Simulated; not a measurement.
# Br4Ag4, r2SCAN: a self-consistent calculation at fixed positions

Program: an electronic-structure code (development build), plane waves with its own PAW datasets. The cell is a known structure type with other elements put in, then strained and with its atoms displaced. It was generated, and needn't be a real material.

## Input

Lengths are in Å, energies in eV and positions fractional. Keys for the starting density, mixing and convergence are left out.

```yaml
crystal:
  lattice:
    - [4.408143, 0.007161, -0.002912]
    - [0.007161, 4.415838, -0.005136]
    - [-0.008234, -0.01452, 12.593895]
  atoms:
    - { symbol: Br, position: [0.224745, 0.265671, 0.159491] }
    - { symbol: Br, position: [0.241766, 0.264059, 0.65653] }
    - { symbol: Br, position: [0.756965, 0.739855, 0.346639] }
    - { symbol: Br, position: [0.761467, 0.74803, 0.83495] }
    - { symbol: Ag, position: [0.026472, 0.986637, 0.998168] }
    - { symbol: Ag, position: [0.525553, 0.985804, 0.50317] }
    - { symbol: Ag, position: [0.518237, 0.521347, 0.004702] }
    - { symbol: Ag, position: [0.022203, 0.498295, 0.495774] }
kpoints:
  mp_grid: { grid: [4, 4, 2], shift: [0.5, 0.5, 0.5] }
magnetization:
  spin_polarized: false
scf:
  occupations: { method: fermi_dirac }
  lower_state_search: "off"
hamiltonian:
  pseudopotentials: { kind: paw }
  xc: r2scan
basis:
  ecutwfc: 500
```

## Result

- Free energy: -41589.9429 eV per cell, -5198.7429 eV per atom (its zero depends on the PAW datasets)
- Energy extrapolated to zero smearing: -41589.9429 eV per cell
- Valence electrons: 104
- k-points at the start of the run: 16
- Spin: not polarised

Electrons near each atom are the smooth valence density's integral over a sphere (radii in Å: Br 1.40, Ag 1.40). The spheres may overlap, only waves up to 11 Å⁻¹ are summed, and the values aren't ionic charges.

| Atom | Electrons |
|---|---|
| Br 1 | 6.07 |
| Br 2 | 6.10 |
| Br 3 | 6.15 |
| Br 4 | 6.05 |
| Ag 5 | 17.96 |
| Ag 6 | 17.99 |
| Ag 7 | 17.93 |
| Ag 8 | 18.05 |

Long-wave Fourier components of the smooth valence density, as the integral over the cell of the density times exp(-iG·r), in electrons:

| h k l | d, Å | Re | Im |
|---|---|---|---|
| 0 0 1 | 12.594 | -0.52 | -0.25 |
| 0 0 2 | 6.297 | 58.7 | -0.48 |
| 0 1 0 | 4.416 | -1.19 | 4.61 |
| 1 0 0 | 4.408 | 1.45 | -0.42 |
| 0 0 3 | 4.198 | -0.21 | -1.85 |
| 0 1 -1 | 4.170 | 0.47 | 0.39 |
| 0 1 1 | 4.164 | 0.05 | 3.44 |
| 1 0 -1 | 4.162 | 0.35 | -0.91 |
| 1 0 1 | 4.159 | -0.04 | -1.63 |
| 0 1 -2 | 3.619 | 14.2 | 3.89 |
| 1 0 -2 | 3.613 | 12.9 | -2.65 |
| 0 1 2 | 3.611 | -13.3 | 4.33 |
| 1 0 2 | 3.609 | -14.0 | 1.55 |
| 0 0 4 | 3.148 | 43.7 | -0.69 |

This state isn't known to be the ground state.
